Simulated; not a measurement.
# Co2C4N4S4P, LDA: a self-consistent calculation at fixed positions

Program: an electronic-structure code (development build), plane waves with its own PAW datasets. The cell is a crystal's, with a point defect. It was generated, and needn't be a real material.

## Input

Lengths are in Å, energies in eV and positions fractional. Keys for the starting density, mixing and convergence are left out.

```yaml
crystal:
  lattice:
    - [0.032088, 7.701517, 0.048968]
    - [5.648199, -1.902561, 0.04721]
    - [1.732699, -0.031726, -5.985052]
  atoms:
    - { symbol: Co, position: [0.003102, 0.000795, 0.999281] }
    - { symbol: Co, position: [0.49495, 0.00506, 0.99669] }
    - { symbol: C, position: [0.379716, 0.528216, 0.79018] }
    - { symbol: C, position: [0.876816, 0.521137, 0.780348] }
    - { symbol: C, position: [0.112731, 0.469797, 0.220087] }
    - { symbol: C, position: [0.613463, 0.46519, 0.231496] }
    - { symbol: "N", position: [0.429275, 0.712155, 0.836094] }
    - { symbol: "N", position: [0.926543, 0.723609, 0.823291] }
    - { symbol: "N", position: [0.067462, 0.270847, 0.184997] }
    - { symbol: "N", position: [0.571899, 0.270389, 0.171565] }
    - { symbol: S, position: [0.298777, 0.239916, 0.73072] }
    - { symbol: S, position: [0.804755, 0.235109, 0.73978] }
    - { symbol: S, position: [0.190304, 0.763842, 0.272795] }
    - { symbol: S, position: [0.693548, 0.76094, 0.271703] }
    - { symbol: P, position: [0.223945, 0.8301, 0.659797] }
kpoints:
  mp_grid: { grid: [3, 4, 3], shift: [0.5, 0.0, 0.5] }
magnetization:
  spin_polarized: false
scf:
  occupations: { method: gaussian, width: 0.0142 }
  lower_state_search: "off"
hamiltonian:
  pseudopotentials: { kind: paw }
  xc: lda
basis:
  ecutwfc: 420
```

## Result

- Free energy: -16784.1230 eV per cell, -1118.9415 eV per atom (its zero depends on the PAW datasets)
- Energy extrapolated to zero smearing: -16784.1219 eV per cell
- Valence electrons: 99
- k-points at the start of the run: 19
- Spin: not polarised

Electrons near each atom are the smooth valence density's integral over a sphere (radii in Å: Co 1.39, C 1.06, N 1.02, S 1.32, P 1.39). The spheres may overlap, only waves up to 11 Å⁻¹ are summed, and the values aren't ionic charges.

| Atom | Electrons |
|---|---|
| Co 1 | 16.23 |
| Co 2 | 16.26 |
| C 3 | 4.76 |
| C 4 | 4.48 |
| C 5 | 4.53 |
| C 6 | 4.36 |
| N 7 | 5.38 |
| N 8 | 5.11 |
| N 9 | 5.16 |
| N 10 | 5.06 |
| S 11 | 5.44 |
| S 12 | 5.43 |
| S 13 | 5.36 |
| S 14 | 5.33 |
| P 15 | 4.14 |

Long-wave Fourier components of the smooth valence density, as its integral over the cell times exp(-iG·r), in electrons:

| h k l | d, Å | Re | Im |
|---|---|---|---|
| 1 0 0 | 7.287 | 0.92 | -4.55 |
| 0 0 1 | 6.003 | 37.6 | 3.25 |
| 0 1 0 | 5.449 | 17.9 | 1.95 |
| 1 -1 0 | 5.255 | -2.31 | -3.09 |
| 1 0 1 | 4.820 | 1.90 | 1.30 |
| 0 1 1 | 4.712 | 22.5 | -0.88 |
| 1 0 -1 | 4.466 | -3.17 | 0.65 |
| 1 -1 -1 | 4.423 | -0.37 | 2.09 |
| 1 1 0 | 3.812 | 2.57 | -1.19 |
| 2 0 0 | 3.644 | 25.3 | -0.62 |
| 2 -1 0 | 3.618 | 27.2 | 1.88 |
| 1 1 1 | 3.613 | -0.10 | 1.90 |
| 1 -1 1 | 3.608 | 1.78 | -1.29 |
| 0 1 -1 | 3.585 | 27.0 | -2.35 |

This state isn't known to be the ground state.
